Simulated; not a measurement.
# B4W4Cd4, r2SCAN: a self-consistent calculation at fixed positions

Program: an electronic-structure code (development build), plane waves with its own PAW datasets. The cell is a known structure type with other elements put in, at an estimated volume. It was generated, and needn't be a real material.

## Input

Lengths are in Å, energies in eV and positions fractional. Keys for the starting density, mixing and convergence are left out.

```yaml
crystal:
  lattice:
    - [6.36125915, 0.0, 0.0]
    - [0.0, 3.54658208, 0.0]
    - [0.0, 0.0, 7.36555239]
  atoms:
    - { symbol: B, position: [0.765, 0.25, 0.623] }
    - { symbol: B, position: [0.735, 0.75, 0.123] }
    - { symbol: B, position: [0.265, 0.25, 0.877] }
    - { symbol: B, position: [0.235, 0.75, 0.377] }
    - { symbol: W, position: [0.021, 0.25, 0.18] }
    - { symbol: W, position: [0.479, 0.75, 0.68] }
    - { symbol: W, position: [0.521, 0.25, 0.32] }
    - { symbol: W, position: [0.979, 0.75, 0.82] }
    - { symbol: Cd, position: [0.142, 0.25, 0.561] }
    - { symbol: Cd, position: [0.358, 0.75, 0.061] }
    - { symbol: Cd, position: [0.642, 0.25, 0.939] }
    - { symbol: Cd, position: [0.858, 0.75, 0.439] }
kpoints:
  mp_grid: { grid: [3, 5, 3], shift: [0.5, 0.5, 0.0] }
magnetization:
  spin_polarized: false
scf:
  occupations: { method: gaussian, width: 0.1692 }
  lower_state_search: "off"
hamiltonian:
  pseudopotentials: { kind: paw }
  xc: r2scan
basis:
  ecutwfc: 500
```

## Result

- Free energy: -75276.0856 eV per cell, -6273.0071 eV per atom (its zero depends on the PAW datasets)
- Energy extrapolated to zero smearing: -75276.0288 eV per cell
- Valence electrons: 148
- k-points at the start of the run: 12
- Spin: not polarised

Electrons near each atom are the smooth valence density's integral over a sphere (radii in Å: B 1.15, W 1.40, Cd 1.40). The spheres may overlap, only waves up to 11 Å⁻¹ are summed, and the values aren't ionic charges.

| Atom | Electrons |
|---|---|
| B 1 | 2.67 |
| B 2 | 2.67 |
| B 3 | 2.67 |
| B 4 | 2.67 |
| W 5 | 12.21 |
| W 6 | 12.21 |
| W 7 | 12.21 |
| W 8 | 12.21 |
| Cd 9 | 19.32 |
| Cd 10 | 19.32 |
| Cd 11 | 19.32 |
| Cd 12 | 19.32 |

Long-wave Fourier components of the smooth valence density, as its integral over the cell times exp(-iG·r), in electrons:

| h k l | d, Å | Re | Im |
|---|---|---|---|
| 1 0 1 | 4.814 | -21.7 | 0.00 |
| 1 0 -1 | 4.814 | -21.7 | 0.00 |
| 0 0 2 | 3.683 | 21.0 | 0.00 |
| 0 1 1 | 3.195 | -3.24 | 0.00 |
| 0 1 -1 | 3.195 | 3.24 | 0.00 |
| 1 0 2 | 3.187 | -27.5 | 0.00 |
| 1 0 -2 | 3.187 | 27.5 | 0.00 |
| 2 0 0 | 3.181 | 12.5 | 0.00 |
| 2 0 1 | 2.920 | 12.1 | 0.00 |
| 2 0 -1 | 2.920 | -12.1 | 0.00 |
| 1 1 1 | 2.855 | 32.4 | 0.00 |
| 1 1 -1 | 2.855 | 32.4 | 0.00 |
| 1 -1 1 | 2.855 | -32.4 | 0.00 |
| 1 -1 -1 | 2.855 | -32.4 | 0.00 |

This state isn't known to be the ground state.
